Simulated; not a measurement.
# Sb4Sr2Si2S8, r2SCAN: a self-consistent calculation at fixed positions

Program: an electronic-structure code (development build), plane waves with its own PAW datasets. The cell is a known structure type with other elements put in, at an estimated volume. It was generated, and needn't be a real material.

## Input

Lengths are in Å, energies in eV and positions fractional. Keys for the starting density, mixing and convergence are left out.

```yaml
crystal:
  lattice:
    - [8.156347, 0.0, 0.0]
    - [0.0, 7.018775, 0.0]
    - [0.0, 0.0, 6.732874]
  atoms:
    - { symbol: Sb, position: [0.24741, 0.17426, 0.33723] }
    - { symbol: Sb, position: [0.25259, 0.82574, 0.83723] }
    - { symbol: Sb, position: [0.75259, 0.17426, 0.33723] }
    - { symbol: Sb, position: [0.74741, 0.82574, 0.83723] }
    - { symbol: Sr, position: [0.0, 0.34747, 0.84124] }
    - { symbol: Sr, position: [0.5, 0.65253, 0.34124] }
    - { symbol: Si, position: [0.0, 0.6743, 0.3451] }
    - { symbol: Si, position: [0.5, 0.3257, 0.8451] }
    - { symbol: S, position: [0.0, 0.3611, 0.4632] }
    - { symbol: S, position: [0.5, 0.6389, 0.9632] }
    - { symbol: S, position: [0.0, 0.6784, 0.9961] }
    - { symbol: S, position: [0.5, 0.3216, 0.4961] }
    - { symbol: S, position: [0.26269, 0.1724, 0.9589] }
    - { symbol: S, position: [0.23731, 0.8276, 0.4589] }
    - { symbol: S, position: [0.73731, 0.1724, 0.9589] }
    - { symbol: S, position: [0.76269, 0.8276, 0.4589] }
kpoints:
  mp_grid: { grid: [3, 3, 3], shift: [0.0, 0.5, 0.5] }
magnetization:
  spin_polarized: false
scf:
  occupations: { method: gaussian, width: 0.099 }
  lower_state_search: "off"
hamiltonian:
  pseudopotentials: { kind: paw }
  xc: r2scan
basis:
  ecutwfc: 500
```

## Result

- Free energy: -41629.0557 eV per cell, -2601.8160 eV per atom (its zero depends on the PAW datasets)
- Energy extrapolated to zero smearing: -41629.0332 eV per cell
- Valence electrons: 136
- k-points at the start of the run: 8
- Spin: not polarised

Electrons near each atom are the smooth valence density's integral over a sphere (radii in Å: Sb 1.40, Sr 1.40, Si 1.40, S 1.32). The spheres may overlap, only waves up to 11 Å⁻¹ are summed, and the values aren't ionic charges.

| Atom | Electrons |
|---|---|
| Sb 1 | 13.09 |
| Sb 2 | 13.09 |
| Sb 3 | 13.09 |
| Sb 4 | 13.09 |
| Sr 5 | 8.35 |
| Sr 6 | 8.35 |
| Si 7 | 3.29 |
| Si 8 | 3.29 |
| S 9 | 5.52 |
| S 10 | 5.52 |
| S 11 | 5.52 |
| S 12 | 5.52 |
| S 13 | 5.49 |
| S 14 | 5.49 |
| S 15 | 5.49 |
| S 16 | 5.49 |

Long-wave Fourier components of the smooth valence density, as its integral over the cell times exp(-iG·r), in electrons:

| h k l | d, Å | Re | Im |
|---|---|---|---|
| 0 1 0 | 7.019 | 10.4 | 0.00 |
| 1 1 0 | 5.320 | 0.00 | -5.76 |
| 1 -1 0 | 5.320 | 0.00 | 5.76 |
| 1 0 1 | 5.192 | 3.55 | 5.27 |
| 1 0 -1 | 5.192 | 3.55 | -5.27 |
| 0 1 1 | 4.859 | -20.4 | 12.7 |
| 0 1 -1 | 4.859 | 20.4 | 12.7 |
| 1 1 1 | 4.174 | -2.22 | -4.12 |
| 1 1 -1 | 4.174 | -2.22 | 4.12 |
| 1 -1 1 | 4.174 | -2.22 | -4.12 |
| 1 -1 -1 | 4.174 | -2.22 | 4.12 |
| 2 0 0 | 4.078 | -26.9 | 0.00 |
| 2 1 0 | 3.526 | -39.2 | 0.00 |
| 2 -1 0 | 3.526 | -39.2 | 0.00 |

This state isn't known to be the ground state.
